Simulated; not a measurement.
# V2Ti4O8, a composed functional: a self-consistent calculation at fixed positions

Program: an electronic-structure code (development build), plane waves with its own PAW datasets. The cell is a known structure type with other elements put in, at an estimated volume. It was generated, and needn't be a real material.

## Input

Lengths are in Å, energies in eV and positions fractional. Keys for the starting density, mixing and convergence are left out.

```yaml
crystal:
  lattice:
    - [0.0, 4.19881083, 4.19881083]
    - [4.19881083, 0.0, 4.19881083]
    - [4.19881083, 4.19881083, 0.0]
  atoms:
    - { symbol: V, position: [0.125, 0.125, 0.125] }
    - { symbol: V, position: [0.875, 0.875, 0.875] }
    - { symbol: Ti, position: [0.5, 0.5, 0.5] }
    - { symbol: Ti, position: [0.0, 0.5, 0.5] }
    - { symbol: Ti, position: [0.5, 0.5, 0.0] }
    - { symbol: Ti, position: [0.5, 0.0, 0.5] }
    - { symbol: O, position: [0.2666, 0.2666, 0.2666] }
    - { symbol: O, position: [0.2998, 0.7334, 0.7334] }
    - { symbol: O, position: [0.2666, 0.2666, 0.7002] }
    - { symbol: O, position: [0.7334, 0.2998, 0.7334] }
    - { symbol: O, position: [0.7002, 0.2666, 0.2666] }
    - { symbol: O, position: [0.7334, 0.7334, 0.7334] }
    - { symbol: O, position: [0.2666, 0.7002, 0.2666] }
    - { symbol: O, position: [0.7334, 0.7334, 0.2998] }
kpoints:
  mp_grid: { grid: [4, 4, 4], shift: [0.0, 0.0, 0.0] }
magnetization:
  spin_polarized: false
scf:
  occupations: { method: gaussian, width: 0.1316 }
  lower_state_search: "off"
hamiltonian:
  pseudopotentials: { kind: paw }
  xc: { exchange: b88, correlation: lda }
basis:
  ecutwfc: 420
```

## Result

- Free energy: -20621.6527 eV per cell, -1472.9752 eV per atom (its zero depends on the PAW datasets)
- Energy extrapolated to zero smearing: -20621.5736 eV per cell
- Valence electrons: 122
- k-points at the start of the run: 8
- Spin: not polarised

Electrons near each atom are the smooth valence density's integral over a sphere (radii in Å: V 1.40, Ti 1.40, O 0.95). The spheres may overlap, only waves up to 11 Å⁻¹ are summed, and the values aren't ionic charges.

| Atom | Electrons |
|---|---|
| V 1 | 12.29 |
| V 2 | 12.29 |
| Ti 3 | 12.12 |
| Ti 4 | 12.12 |
| Ti 5 | 12.12 |
| Ti 6 | 12.12 |
| O 7 | 5.87 |
| O 8 | 5.87 |
| O 9 | 5.87 |
| O 10 | 5.87 |
| O 11 | 5.87 |
| O 12 | 5.87 |
| O 13 | 5.87 |
| O 14 | 5.87 |

Long-wave Fourier components of the smooth valence density, as its integral over the cell times exp(-iG·r), in electrons:

| h k l | d, Å | Re | Im |
|---|---|---|---|
| 0 0 1 | 4.848 | -10.8 | 0.00 |
| 0 1 0 | 4.848 | -10.8 | 0.00 |
| 1 0 0 | 4.848 | -10.8 | 0.00 |
| 1 1 1 | 4.848 | 10.8 | 0.00 |
| 0 1 -1 | 2.969 | 18.2 | 0.00 |
| 1 0 -1 | 2.969 | 18.2 | 0.00 |
| 1 1 2 | 2.969 | -18.2 | 0.00 |
| 1 2 1 | 2.969 | -18.2 | 0.00 |
| 1 -1 0 | 2.969 | 18.2 | 0.00 |
| 2 1 1 | 2.969 | -18.2 | 0.00 |
| 0 1 2 | 2.532 | -21.4 | 0.00 |
| 0 2 1 | 2.532 | -21.4 | 0.00 |
| 1 0 2 | 2.532 | -21.4 | 0.00 |
| 1 1 -1 | 2.532 | 21.4 | 0.00 |

This state isn't known to be the ground state.
